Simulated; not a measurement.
# S6WTa2, PBE: a self-consistent calculation at fixed positions

Program: an electronic-structure code (development build), plane waves with its own PAW datasets. The cell is a known structure type with other elements put in, at an estimated volume. It was generated, and needn't be a real material.

## Input

Lengths are in Å, energies in eV and positions fractional. Keys for the starting density, mixing and convergence are left out.

```yaml
crystal:
  lattice:
    - [0.0, 3.268455, 0.0]
    - [5.887116, -1.634228, 0.0]
    - [-1.570916, 1.634228, -8.976415]
  atoms:
    - { symbol: S, position: [0.01129, 0.78154, 0.75896] }
    - { symbol: S, position: [0.98871, 0.21846, 0.24104] }
    - { symbol: W, position: [0.0, 0.0, 0.0] }
    - { symbol: S, position: [0.78096, 0.68914, 0.12722] }
    - { symbol: S, position: [0.21904, 0.31086, 0.87278] }
    - { symbol: Ta, position: [0.31514, 0.92395, 0.29367] }
    - { symbol: Ta, position: [0.68486, 0.07605, 0.70633] }
    - { symbol: S, position: [0.34127, 0.22245, 0.53991] }
    - { symbol: S, position: [0.65873, 0.77755, 0.46009] }
kpoints:
  mp_grid: { grid: [6, 3, 2], shift: [0.0, 0.5, 0.5] }
magnetization:
  spin_polarized: false
scf:
  occupations: { method: gaussian, width: 0.1027 }
  lower_state_search: "off"
hamiltonian:
  pseudopotentials: { kind: paw }
  xc: pbe
basis:
  ecutwfc: 420
```

## Result

- Free energy: -35667.9860 eV per cell, -3963.1096 eV per atom (its zero depends on the PAW datasets)
- Energy extrapolated to zero smearing: -35667.9707 eV per cell
- Valence electrons: 76
- k-points at the start of the run: 18
- Spin: not polarised

Electrons near each atom are the smooth valence density's integral over a sphere (radii in Å: S 1.32, W 1.40, Ta 1.40). The spheres may overlap, only waves up to 11 Å⁻¹ are summed, and the values aren't ionic charges.

| Atom | Electrons |
|---|---|
| S 1 | 5.53 |
| S 2 | 5.53 |
| W 3 | 12.53 |
| S 4 | 5.55 |
| S 5 | 5.55 |
| Ta 6 | 11.33 |
| Ta 7 | 11.33 |
| S 8 | 5.44 |
| S 9 | 5.44 |

Long-wave Fourier components of the smooth valence density, as its integral over the cell times exp(-iG·r), in electrons:

| h k l | d, Å | Re | Im |
|---|---|---|---|
| 0 0 1 | 8.976 | 4.04 | 0.00 |
| 0 1 0 | 5.799 | 30.1 | 0.00 |
| 0 1 -1 | 5.306 | -5.85 | 0.00 |
| 0 1 1 | 4.528 | 9.99 | 0.00 |
| 0 0 2 | 4.488 | -6.70 | 0.00 |
| 0 1 -2 | 3.889 | -2.12 | 0.00 |
| 0 1 2 | 3.286 | -4.53 | 0.00 |
| 1 0 0 | 3.124 | 5.77 | 0.00 |
| 1 -1 1 | 3.124 | 5.77 | 0.00 |
| 1 0 1 | 3.074 | 6.36 | 0.00 |
| 1 -1 0 | 3.074 | 6.36 | 0.00 |
| 0 0 3 | 2.992 | 8.10 | 0.00 |
| 0 2 -1 | 2.910 | 0.80 | 0.00 |
| 0 2 0 | 2.900 | 1.66 | 0.00 |

This state isn't known to be the ground state.
